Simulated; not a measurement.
# LaO2, a composed functional: a self-consistent calculation at fixed positions

Program: an electronic-structure code (development build), plane waves with its own PAW datasets. The system is an isolated atom, molecule or cluster in a periodic box.

## Input

Lengths are in Å, energies in eV and positions fractional. Keys for the starting density, mixing and convergence are left out.

```yaml
crystal:
  lattice:
    - [13.830777, 0.0, 0.0]
    - [0.0, 13.830777, 0.0]
    - [0.0, 0.0, 13.830777]
  atoms:
    - { symbol: La, position: [0.5, 0.5, 0.5] }
    - { symbol: O, position: [0.5, 0.5, 0.665627541] }
    - { symbol: O, position: [0.5, 0.5, 0.334372459] }
kpoints:
  mp_grid: { grid: [1, 1, 1], shift: [0.0, 0.0, 0.0] }
magnetization:
  spin_polarized: false
scf:
  occupations: { method: fermi_dirac, width: 0.0211 }
  lower_state_search: "off"
hamiltonian:
  pseudopotentials: { kind: paw }
  xc: { exchange: r2scan, correlation: pbe }
basis:
  ecutwfc: 500
```

## Result

- Free energy: -7396.7870 eV per cell, -2465.5957 eV per atom (its zero depends on the PAW datasets)
- Energy extrapolated to zero smearing: -7396.7724 eV per cell
- Valence electrons: 23
- k-points at the start of the run: 1
- Spin: not polarised

Electrons near each atom are the smooth valence density's integral over a sphere (radii in Å: La 1.40, O 0.95). The spheres may overlap, only waves up to 11 Å⁻¹ are summed, and the values aren't ionic charges.

| Atom | Electrons |
|---|---|
| La 1 | 8.21 |
| O 2 | 5.43 |
| O 3 | 5.43 |

Long-wave Fourier components of the smooth valence density, as its integral over the cell times exp(-iG·r), in electrons:

| h k l | d, Å | Re | Im |
|---|---|---|---|
| 0 0 1 | 13.831 | -15.8 | 0.00 |
| 0 1 0 | 13.831 | -22.3 | 0.00 |
| 1 0 0 | 13.831 | -22.3 | 0.00 |
| 0 1 1 | 9.780 | 15.3 | 0.00 |
| 0 1 -1 | 9.780 | 15.3 | 0.00 |
| 1 0 1 | 9.780 | 15.3 | 0.00 |
| 1 0 -1 | 9.780 | 15.3 | 0.00 |
| 1 1 0 | 9.780 | 21.7 | 0.00 |
| 1 -1 0 | 9.780 | 21.7 | 0.00 |
| 1 1 1 | 7.985 | -14.9 | 0.00 |
| 1 1 -1 | 7.985 | -14.9 | 0.00 |
| 1 -1 1 | 7.985 | -14.9 | 0.00 |
| 1 -1 -1 | 7.985 | -14.9 | 0.00 |
| 0 0 2 | 6.915 | 1.82 | 0.00 |

This state isn't known to be the ground state.
